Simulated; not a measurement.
# Sr4Hg4, r2SCAN: a self-consistent calculation at fixed positions

Program: an electronic-structure code (development build), plane waves with its own PAW datasets. The cell is a known structure type with other elements put in, at an estimated volume. It was generated, and needn't be a real material.

## Input

Lengths are in Å, energies in eV and positions fractional. Keys for the starting density, mixing and convergence are left out.

```yaml
crystal:
  lattice:
    - [6.840322, 0.0, 0.0]
    - [0.0, 6.360299, 0.0]
    - [0.0, 0.0, 4.047463]
  atoms:
    - { symbol: Sr, position: [0.189, 0.002, 0.25] }
    - { symbol: Sr, position: [0.811, 0.998, 0.75] }
    - { symbol: Sr, position: [0.689, 0.498, 0.75] }
    - { symbol: Sr, position: [0.311, 0.502, 0.25] }
    - { symbol: Hg, position: [0.572, 0.231, 0.25] }
    - { symbol: Hg, position: [0.428, 0.769, 0.75] }
    - { symbol: Hg, position: [0.072, 0.269, 0.75] }
    - { symbol: Hg, position: [0.928, 0.731, 0.25] }
kpoints:
  mp_grid: { grid: [3, 3, 5], shift: [0.5, 0.5, 0.5] }
magnetization:
  spin_polarized: false
scf:
  occupations: { method: cold, width: 0.1245 }
  lower_state_search: "off"
hamiltonian:
  pseudopotentials: { kind: paw }
  xc: r2scan
basis:
  ecutwfc: 500
```

## Result

- Free energy: -69522.9310 eV per cell, -8690.3664 eV per atom (its zero depends on the PAW datasets)
- Energy extrapolated to zero smearing: -69522.9293 eV per cell
- Valence electrons: 120
- k-points at the start of the run: 12
- Spin: not polarised

Electrons near each atom are the smooth valence density's integral over a sphere (radii in Å: Sr 1.40, Hg 1.40). The spheres may overlap, only waves up to 11 Å⁻¹ are summed, and the values aren't ionic charges.

| Atom | Electrons |
|---|---|
| Sr 1 | 8.53 |
| Sr 2 | 8.53 |
| Sr 3 | 8.53 |
| Sr 4 | 8.53 |
| Hg 5 | 18.99 |
| Hg 6 | 18.99 |
| Hg 7 | 18.99 |
| Hg 8 | 18.99 |

Long-wave Fourier components of the smooth valence density, as the integral over the cell of the density times exp(-iG·r), in electrons:

| h k l | d, Å | Re | Im |
|---|---|---|---|
| 1 1 0 | 4.658 | 3.36 | 0.00 |
| 1 -1 0 | 4.658 | 3.36 | 0.00 |
| 1 0 1 | 3.483 | 4.35 | 0.00 |
| 1 0 -1 | 3.483 | -4.35 | 0.00 |
| 2 0 0 | 3.420 | 18.9 | 0.00 |
| 0 2 0 | 3.180 | -31.3 | 0.00 |
| 1 1 1 | 3.055 | 45.1 | 0.00 |
| 1 1 -1 | 3.055 | -45.1 | 0.00 |
| 1 -1 1 | 3.055 | -45.1 | 0.00 |
| 1 -1 -1 | 3.055 | 45.1 | 0.00 |
| 2 1 0 | 3.012 | -39.2 | 0.00 |
| 2 -1 0 | 3.012 | 39.2 | 0.00 |
| 1 2 0 | 2.884 | 4.36 | 0.00 |
| 1 -2 0 | 2.884 | -4.36 | 0.00 |

This state isn't known to be the ground state.
